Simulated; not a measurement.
# Ir3Ga3HCl, r2SCAN: a self-consistent calculation at fixed positions

Program: an electronic-structure code (development build), plane waves with its own PAW datasets. The cell is a stack of two films. It was generated, and needn't be a real material.

## Input

Lengths are in Å, energies in eV and positions fractional. Keys for the starting density, mixing and convergence are left out.

```yaml
crystal:
  lattice:
    - [3.399231, 0.023965, 0.026288]
    - [-0.023965, -3.370572, -0.009163]
    - [0.080974, 0.028224, 10.545638]
  atoms:
    - { symbol: Ir, position: [0.945272, 0.075372, 0.057212], spin: 1.0 }
    - { symbol: Ir, position: [0.898296, 0.00999, 0.238741], spin: 1.0 }
    - { symbol: Ir, position: [0.869224, 0.148716, 0.501871], spin: 1.0 }
    - { symbol: Ga, position: [0.298424, 0.426412, 0.142462] }
    - { symbol: Ga, position: [0.386325, 0.506252, 0.406306] }
    - { symbol: Ga, position: [0.349859, 0.571981, 0.597816] }
    - { symbol: H, position: [0.772136, 0.077301, 0.828277] }
    - { symbol: Cl, position: [0.367824, 0.581621, 0.80647] }
kpoints:
  mp_grid: { grid: [5, 5, 2], shift: [0.5, 0.0, 0.5] }
magnetization:
  spin_polarized: true
scf:
  occupations: { method: fermi_dirac }
hamiltonian:
  pseudopotentials: { kind: paw }
  xc: r2scan
basis:
  ecutwfc: 500
```

## Result

- Free energy: -48303.2025 eV per cell, -6037.9003 eV per atom (its zero depends on the PAW datasets)
- Energy extrapolated to zero smearing: -48303.1371 eV per cell
- Valence electrons: 98
- k-points at the start of the run: 25
- Spin: collinear
- Total spin moment of the cell: about 0.8 μB

Electrons near each atom are the smooth valence density's integral over a sphere (radii in Å: Ir 1.40, Ga 1.40, H 0.66, Cl 1.28). The spheres may overlap, only waves up to 11 Å⁻¹ are summed, and the values aren't ionic charges. The spin moments are the program's own, from other spheres that don't overlap.

| Atom | Electrons | Spin moment, μB |
|---|---|---|
| Ir 1 | 17.49 | 0.46 |
| Ir 2 | 17.23 | 0.41 |
| Ir 3 | 16.32 | 0.04 |
| Ga 4 | 13.96 | 0.00 |
| Ga 5 | 12.86 | 0.00 |
| Ga 6 | 12.78 | 0.00 |
| H 7 | 0.47 | -0.46 |
| Cl 8 | 6.24 | -0.11 |

Long-wave Fourier components of the smooth valence density, as its integral over the cell times exp(-iG·r), in electrons:

| h k l | d, Å | Re | Im |
|---|---|---|---|
| 0 0 1 | 10.545 | -9.96 | -24.1 |
| 0 0 2 | 5.272 | 11.7 | -18.5 |
| 0 0 3 | 3.515 | -17.4 | -5.27 |
| 1 0 0 | 3.399 | 8.56 | -7.19 |
| 0 1 0 | 3.370 | -2.46 | -12.9 |
| 1 0 1 | 3.249 | 14.1 | -10.5 |
| 1 0 -1 | 3.220 | 7.02 | 12.4 |
| 0 1 -1 | 3.215 | 21.2 | 7.85 |
| 0 1 1 | 3.205 | 2.58 | -11.2 |
| 1 0 2 | 2.877 | -1.98 | -4.91 |
| 0 1 -2 | 2.846 | 4.56 | -7.62 |
| 1 0 -2 | 2.837 | 8.88 | 9.73 |
| 0 1 2 | 2.833 | -4.57 | -10.5 |
| 0 0 4 | 2.636 | -1.66 | -5.84 |

This state isn't known to be the ground state.
